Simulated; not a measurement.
# Si2ErCu2, BLYP +U: a self-consistent calculation at fixed positions

Program: an electronic-structure code (development build), plane waves with its own PAW datasets. The cell is a known structure type with other elements put in, at an estimated volume. It was generated, and needn't be a real material.

## Input

Lengths are in Å, energies in eV and positions fractional. Keys for the starting density, mixing and convergence are left out.

```yaml
crystal:
  lattice:
    - [0.0, 4.007206, 0.0]
    - [4.007206, 0.0, 0.0]
    - [2.003603, 2.003603, -4.849093]
  atoms:
    - { symbol: Si, position: [0.384, 0.384, 0.232] }
    - { symbol: Si, position: [0.616, 0.616, 0.768] }
    - { symbol: Er, position: [0.0, 0.0, 0.0], spin: 3.0 }
    - { symbol: Cu, position: [0.75, 0.25, 0.5], spin: 1.0 }
    - { symbol: Cu, position: [0.25, 0.75, 0.5], spin: 1.0 }
kpoints:
  mp_grid: { grid: [5, 5, 4], shift: [0.0, 0.0, 0.0] }
magnetization:
  spin_polarized: true
  magnetic_field: 215.33
scf:
  occupations: { method: fermi_dirac, width: 0.0553 }
hamiltonian:
  pseudopotentials: { kind: paw }
  xc: blyp
  hubbard:
    projectors: all-electron-ortho-atomic
    sites:
      - { species: Cu, l: d, u_eff: 3.81 }
      - { species: Er, l: f, u_eff: 6.74 }
basis:
  ecutwfc: 420
```

## Result

- Free energy: -26657.5280 eV per cell, -5331.5056 eV per atom (its zero depends on the PAW datasets)
- Energy extrapolated to zero smearing: -26657.5209 eV per cell
- Valence electrons: 68
- k-points at the start of the run: 33
- Spin: collinear
- Total spin moment of the cell: about 3.1 μB

Electrons near each atom are the smooth valence density's integral over a sphere (radii in Å: Si 1.40, Er 1.40, Cu 1.40). The spheres may overlap, only waves up to 11 Å⁻¹ are summed, and the values aren't ionic charges. The spin moments are the program's own, from other spheres that don't overlap.

| Atom | Electrons | Spin moment, μB |
|---|---|---|
| Si 1 | 3.70 | 0.00 |
| Si 2 | 3.70 | 0.00 |
| Er 3 | 19.85 | 3.03 |
| Cu 4 | 18.84 | 0.00 |
| Cu 5 | 18.84 | 0.00 |

Long-wave Fourier components of the smooth valence density, as its integral over the cell times exp(-iG·r), in electrons:

| h k l | d, Å | Re | Im |
|---|---|---|---|
| 0 0 1 | 4.849 | -15.3 | 0.00 |
| 0 1 0 | 3.704 | 13.5 | 0.00 |
| 0 1 1 | 3.704 | 13.5 | 0.00 |
| 1 0 0 | 3.704 | 13.5 | 0.00 |
| 1 0 1 | 3.704 | 13.5 | 0.00 |
| 1 1 1 | 2.833 | -12.8 | 0.00 |
| 1 -1 0 | 2.833 | -12.8 | 0.00 |
| 0 1 2 | 2.516 | 13.2 | 0.00 |
| 0 1 -1 | 2.516 | 13.2 | 0.00 |
| 1 0 2 | 2.516 | 13.2 | 0.00 |
| 1 0 -1 | 2.516 | 13.2 | 0.00 |
| 1 1 0 | 2.446 | 38.7 | 0.00 |
| 1 1 2 | 2.446 | 38.7 | 0.00 |
| 1 -1 1 | 2.446 | 38.7 | 0.00 |

This state isn't known to be the ground state. An open f shell has many self-consistent states, and a run often ends in a higher one.
